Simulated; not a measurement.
# Yb4Mg2Se8, PBE: a self-consistent calculation at fixed positions

Program: an electronic-structure code (development build), plane waves with its own PAW datasets. The cell is a known structure type with other elements put in, at an estimated volume. It was generated, and needn't be a real material.

## Input

Lengths are in Å, energies in eV and positions fractional. Keys for the starting density, mixing and convergence are left out.

```yaml
crystal:
  lattice:
    - [0.0, 5.776024, 5.776024]
    - [5.776024, 0.0, 5.776024]
    - [5.776024, 5.776024, 0.0]
  atoms:
    - { symbol: Yb, position: [0.625, 0.625, 0.625] }
    - { symbol: Yb, position: [0.125, 0.625, 0.625] }
    - { symbol: Yb, position: [0.625, 0.625, 0.125] }
    - { symbol: Yb, position: [0.625, 0.125, 0.625] }
    - { symbol: Mg, position: [0.0, 0.0, 0.0] }
    - { symbol: Mg, position: [0.25, 0.25, 0.25] }
    - { symbol: Se, position: [0.377, 0.377, 0.377] }
    - { symbol: Se, position: [0.381, 0.873, 0.873] }
    - { symbol: Se, position: [0.377, 0.377, 0.869] }
    - { symbol: Se, position: [0.873, 0.381, 0.873] }
    - { symbol: Se, position: [0.869, 0.377, 0.377] }
    - { symbol: Se, position: [0.873, 0.873, 0.873] }
    - { symbol: Se, position: [0.377, 0.869, 0.377] }
    - { symbol: Se, position: [0.873, 0.873, 0.381] }
kpoints:
  mp_grid: { grid: [3, 3, 3], shift: [0.0, 0.0, 0.0] }
magnetization:
  spin_polarized: false
scf:
  occupations: { method: fermi_dirac, width: 0.0235 }
  lower_state_search: "off"
hamiltonian:
  pseudopotentials: { kind: paw }
  xc: pbe
basis:
  ecutwfc: 420
```

## Result

- Free energy: -102800.1332 eV per cell, -7342.8667 eV per atom (its zero depends on the PAW datasets)
- Energy extrapolated to zero smearing: -102800.1173 eV per cell
- Valence electrons: 244
- k-points at the start of the run: 4
- Spin: not polarised

Electrons near each atom are the smooth valence density's integral over a sphere (radii in Å: Yb 1.40, Mg 1.40, Se 1.40). The spheres may overlap, only waves up to 11 Å⁻¹ are summed, and the values aren't ionic charges.

| Atom | Electrons |
|---|---|
| Yb 1 | 21.94 |
| Yb 2 | 21.94 |
| Yb 3 | 21.94 |
| Yb 4 | 21.94 |
| Mg 5 | 9.01 |
| Mg 6 | 9.01 |
| Se 7 | 15.07 |
| Se 8 | 15.07 |
| Se 9 | 15.07 |
| Se 10 | 15.07 |
| Se 11 | 15.07 |
| Se 12 | 15.07 |
| Se 13 | 15.07 |
| Se 14 | 15.07 |

Long-wave Fourier components of the smooth valence density, as its integral over the cell times exp(-iG·r), in electrons:

| h k l | d, Å | Re | Im |
|---|---|---|---|
| 1 1 1 | 6.670 | -23.3 | -23.3 |
| 0 0 1 | 6.670 | -23.3 | 23.3 |
| 0 1 0 | 6.670 | -23.3 | 23.3 |
| 1 0 0 | 6.670 | -23.3 | 23.3 |
| 0 1 -1 | 4.084 | 15.8 | 0.00 |
| 1 0 -1 | 4.084 | 15.8 | 0.00 |
| 1 1 2 | 4.084 | 15.8 | 0.00 |
| 1 2 1 | 4.084 | 15.8 | 0.00 |
| 1 -1 0 | 4.084 | 15.8 | 0.00 |
| 2 1 1 | 4.084 | 15.8 | 0.00 |
| 0 1 2 | 3.483 | 32.1 | 32.1 |
| 0 2 1 | 3.483 | 32.1 | 32.1 |
| 1 0 2 | 3.483 | 32.1 | 32.1 |
| 1 2 2 | 3.483 | 32.1 | -32.1 |

This state isn't known to be the ground state.
